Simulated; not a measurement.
# Sb4Ag2Ce2, PBE +U: a self-consistent calculation at fixed positions

Program: an electronic-structure code (development build), plane waves with its own PAW datasets. The cell matches entry 1509191 of the Crystallography Open Database, at 0.974 times its volume per atom.

## Input

Lengths are in Å, energies in eV and positions fractional. Keys for the starting density, mixing and convergence are left out.

```yaml
crystal:
  lattice:
    - [4.32656509, 0.0, 0.0]
    - [0.0, 4.32656509, 0.0]
    - [0.0, 0.0, 10.62978183]
  atoms:
    - { symbol: Sb, position: [0.75, 0.25, 0.0], spin: 0.0 }
    - { symbol: Sb, position: [0.25, 0.75, 0.0], spin: 0.0 }
    - { symbol: Ag, position: [0.75, 0.25, 0.5], spin: 0.0 }
    - { symbol: Ag, position: [0.25, 0.75, 0.5], spin: 0.0 }
    - { symbol: Sb, position: [0.25, 0.25, 0.67363], spin: 0.0 }
    - { symbol: Sb, position: [0.75, 0.75, 0.32637], spin: 0.0 }
    - { symbol: Ce, position: [0.25, 0.25, 0.23788], spin: 1.0 }
    - { symbol: Ce, position: [0.75, 0.75, 0.76212], spin: -1.0 }
kpoints:
  mp_grid: { grid: [4, 4, 2], shift: [0.0, 0.0, 0.5] }
magnetization:
  spin_polarized: true
scf:
  occupations: { method: methfessel_paxton, width: 0.1046 }
hamiltonian:
  pseudopotentials: { kind: paw }
  xc: pbe
  hubbard:
    projectors: all-electron-ortho-atomic
    sites: [{ species: Ce, l: f, u_eff: 5.05 }]
basis:
  ecutwfc: 420
```

## Result

- Free energy: -54274.2560 eV per cell, -6784.2820 eV per atom (its zero depends on the PAW datasets)
- Energy extrapolated to zero smearing: -54274.2534 eV per cell
- Valence electrons: 122
- k-points at the start of the run: 16 (the crystal's symmetry wasn't imposed)
- Spin: collinear
- Total spin moment of the cell: about 0.0 μB

Electrons near each atom are the smooth valence density's integral over a sphere (radii in Å: Sb 1.40, Ag 1.40, Ce 1.40). The spheres may overlap, only waves up to 11 Å⁻¹ are summed, and the values aren't ionic charges. The spin moments are the program's own, from other spheres that don't overlap.

| Atom | Electrons | Spin moment, μB |
|---|---|---|
| Sb 1 | 13.14 | 0.00 |
| Sb 2 | 13.14 | 0.00 |
| Ag 3 | 18.12 | 0.00 |
| Ag 4 | 18.12 | 0.00 |
| Sb 5 | 13.26 | 0.01 |
| Sb 6 | 13.26 | -0.01 |
| Ce 7 | 9.34 | 1.00 |
| Ce 8 | 9.34 | -1.00 |

Long-wave Fourier components of the smooth valence density, as its integral over the cell times exp(-iG·r), in electrons:

| h k l | d, Å | Re | Im |
|---|---|---|---|
| 0 0 1 | 10.630 | -19.6 | 0.00 |
| 0 0 2 | 5.315 | 26.6 | 0.00 |
| 0 1 1 | 4.007 | 5.94 | 0.00 |
| 0 1 -1 | 4.007 | -5.94 | 0.00 |
| 1 0 1 | 4.007 | 5.94 | 0.00 |
| 1 0 -1 | 4.007 | -5.94 | 0.00 |
| 0 0 3 | 3.543 | 9.28 | 0.00 |
| 0 1 2 | 3.355 | -17.6 | 0.00 |
| 0 1 -2 | 3.355 | 17.6 | 0.00 |
| 1 0 2 | 3.355 | -17.6 | 0.00 |
| 1 0 -2 | 3.355 | 17.6 | 0.00 |
| 1 1 0 | 3.059 | 16.3 | 0.00 |
| 1 -1 0 | 3.059 | -16.3 | 0.00 |
| 0 1 3 | 2.741 | 5.29 | 0.00 |

This state isn't known to be the ground state. An open f shell has many self-consistent states, and a run often ends in a higher one.
